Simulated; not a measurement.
# Mo2Cd2O8, a composed functional: a self-consistent calculation at fixed positions

Program: an electronic-structure code (development build), plane waves with its own PAW datasets. The cell is strained, with displaced atoms. It was generated, and needn't be a real material.

## Input

Lengths are in Å, energies in eV and positions fractional. Keys for the starting density, mixing and convergence are left out.

```yaml
crystal:
  lattice:
    - [-0.046701, 5.21773, 0.04261]
    - [5.154527, -0.046701, 0.094068]
    - [2.451781, 2.539251, -5.512175]
  atoms:
    - { symbol: Mo, position: [0.38172, 0.123696, 0.745047] }
    - { symbol: Mo, position: [0.637685, 0.882771, 0.238117] }
    - { symbol: Cd, position: [0.880553, 0.631935, 0.749072] }
    - { symbol: Cd, position: [0.129915, 0.379678, 0.248476] }
    - { symbol: O, position: [0.144389, 0.290559, 0.90672] }
    - { symbol: O, position: [0.772571, 0.959384, 0.412962] }
    - { symbol: O, position: [0.454151, 0.812929, 0.913404] }
    - { symbol: O, position: [0.298797, 0.635233, 0.409767] }
    - { symbol: O, position: [0.863654, 0.722755, 0.077626] }
    - { symbol: O, position: [0.217711, 0.044632, 0.583802] }
    - { symbol: O, position: [0.542145, 0.19855, 0.084309] }
    - { symbol: O, position: [0.706461, 0.365638, 0.592589] }
kpoints:
  mp_grid: { grid: [4, 4, 3], shift: [0.0, 0.0, 0.5] }
magnetization:
  spin_polarized: false
scf:
  occupations: { method: cold, width: 0.0167 }
  lower_state_search: "off"
hamiltonian:
  pseudopotentials: { kind: paw }
  xc: { exchange: { slater: 0.51, b88: 0.49 }, correlation: pbe }
basis:
  ecutwfc: 420
```

## Result

- Free energy: -30558.6529 eV per cell, -2546.5544 eV per atom (its zero depends on the PAW datasets)
- Energy extrapolated to zero smearing: -30558.6529 eV per cell
- Valence electrons: 116
- k-points at the start of the run: 26
- Spin: not polarised

Electrons near each atom are the smooth valence density's integral over a sphere (radii in Å: Mo 1.40, Cd 1.40, O 0.95). The spheres may overlap, only waves up to 11 Å⁻¹ are summed, and the values aren't ionic charges.

| Atom | Electrons |
|---|---|
| Mo 1 | 14.66 |
| Mo 2 | 14.67 |
| Cd 3 | 18.53 |
| Cd 4 | 18.51 |
| O 5 | 5.72 |
| O 6 | 5.79 |
| O 7 | 5.75 |
| O 8 | 5.65 |
| O 9 | 5.80 |
| O 10 | 5.76 |
| O 11 | 5.71 |
| O 12 | 5.70 |

Long-wave Fourier components of the smooth valence density, as its integral over the cell times exp(-iG·r), in electrons:

| h k l | d, Å | Re | Im |
|---|---|---|---|
| 0 0 1 | 5.577 | 0.74 | 0.55 |
| 1 0 0 | 4.756 | 4.28 | -0.12 |
| 0 1 0 | 4.744 | -3.42 | 0.36 |
| 1 0 1 | 4.695 | -5.18 | 0.83 |
| 0 1 1 | 4.613 | -4.58 | 1.11 |
| 1 -1 0 | 3.700 | -0.81 | 0.08 |
| 1 1 1 | 3.632 | -0.22 | 0.34 |
| 1 -1 1 | 3.104 | 44.8 | -0.01 |
| 1 1 0 | 3.097 | -44.1 | 3.52 |
| 0 1 -1 | 3.069 | 2.61 | 0.34 |
| 1 -1 -1 | 3.063 | -42.5 | 0.97 |
| 1 0 -1 | 3.052 | 1.63 | 0.17 |
| 1 0 2 | 3.004 | -1.64 | 0.83 |
| 1 1 2 | 2.992 | 40.6 | -1.49 |

This state isn't known to be the ground state.
